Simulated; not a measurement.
# Ba4Si4N8, PBE: a self-consistent calculation at fixed positions

Program: an electronic-structure code (development build), plane waves with its own PAW datasets. The cell is strained, with displaced atoms. It was generated, and needn't be a real material.

## Input

Lengths are in Å, energies in eV and positions fractional. Keys for the starting density, mixing and convergence are left out.

```yaml
crystal:
  lattice:
    - [5.585413, 0.017454, 0.003473]
    - [2.775016, -5.591265, -0.007204]
    - [-0.0047, -0.011939, -7.520991]
  atoms:
    - { symbol: Ba, position: [0.361372, 0.306237, 0.950633] }
    - { symbol: Ba, position: [0.140786, 0.691389, 0.444756] }
    - { symbol: Ba, position: [0.70316, 0.664822, 0.05355] }
    - { symbol: Ba, position: [0.823904, 0.338374, 0.553471] }
    - { symbol: Si, position: [0.048432, 0.892312, 0.861114] }
    - { symbol: Si, position: [0.433362, 0.074116, 0.362002] }
    - { symbol: Si, position: [0.946904, 0.102272, 0.145142] }
    - { symbol: Si, position: [0.559549, 0.932783, 0.666261] }
    - { symbol: "N", position: [0.397614, 0.217173, 0.593009] }
    - { symbol: "N", position: [0.064173, 0.802291, 0.103023] }
    - { symbol: "N", position: [0.593459, 0.796448, 0.410866] }
    - { symbol: "N", position: [0.896829, 0.223442, 0.909449] }
    - { symbol: "N", position: [0.372734, 0.797958, 0.745544] }
    - { symbol: "N", position: [0.121484, 0.172787, 0.224411] }
    - { symbol: "N", position: [0.632054, 0.227551, 0.243956] }
    - { symbol: "N", position: [0.864241, 0.773716, 0.762062] }
kpoints:
  mp_grid: { grid: [4, 3, 3], shift: [0.5, 0.0, 0.5] }
magnetization:
  spin_polarized: false
scf:
  occupations: { method: fermi_dirac }
  lower_state_search: "off"
hamiltonian:
  pseudopotentials: { kind: paw }
  xc: pbe
basis:
  ecutwfc: 420
```

## Result

- Free energy: -29425.2678 eV per cell, -1839.0792 eV per atom (its zero depends on the PAW datasets)
- Energy extrapolated to zero smearing: -29425.2678 eV per cell
- Valence electrons: 96
- k-points at the start of the run: 18
- Spin: not polarised

Electrons near each atom are the smooth valence density's integral over a sphere (radii in Å: Ba 1.40, Si 1.40, N 1.02). The spheres may overlap, only waves up to 11 Å⁻¹ are summed, and the values aren't ionic charges.

| Atom | Electrons |
|---|---|
| Ba 1 | 7.49 |
| Ba 2 | 7.45 |
| Ba 3 | 7.51 |
| Ba 4 | 7.44 |
| Si 5 | 5.08 |
| Si 6 | 5.12 |
| Si 7 | 7.04 |
| Si 8 | 5.62 |
| N 9 | 5.06 |
| N 10 | 5.09 |
| N 11 | 5.10 |
| N 12 | 4.96 |
| N 13 | 5.04 |
| N 14 | 5.39 |
| N 15 | 4.99 |
| N 16 | 5.21 |

Long-wave Fourier components of the smooth valence density, as the integral over the cell of the density times exp(-iG·r), in electrons:

| h k l | d, Å | Re | Im |
|---|---|---|---|
| 0 0 1 | 7.521 | 1.50 | -0.27 |
| 0 1 0 | 5.600 | 6.08 | 0.00 |
| 1 0 0 | 5.011 | 1.48 | 3.20 |
| 1 1 0 | 4.986 | -0.85 | -0.03 |
| 0 1 1 | 4.498 | -3.43 | -2.78 |
| 0 1 -1 | 4.485 | 4.12 | -0.46 |
| 1 0 -1 | 4.175 | 6.46 | 3.48 |
| 1 0 1 | 4.165 | 6.68 | -0.61 |
| 1 1 1 | 4.156 | 3.04 | -1.70 |
| 1 1 -1 | 4.155 | 3.41 | 2.80 |
| 0 0 2 | 3.760 | 3.55 | -1.50 |
| 0 1 2 | 3.127 | -10.7 | -0.97 |
| 0 1 -2 | 3.117 | -6.45 | -0.94 |
| 1 -1 0 | 3.113 | 0.71 | -5.05 |

This state isn't known to be the ground state.
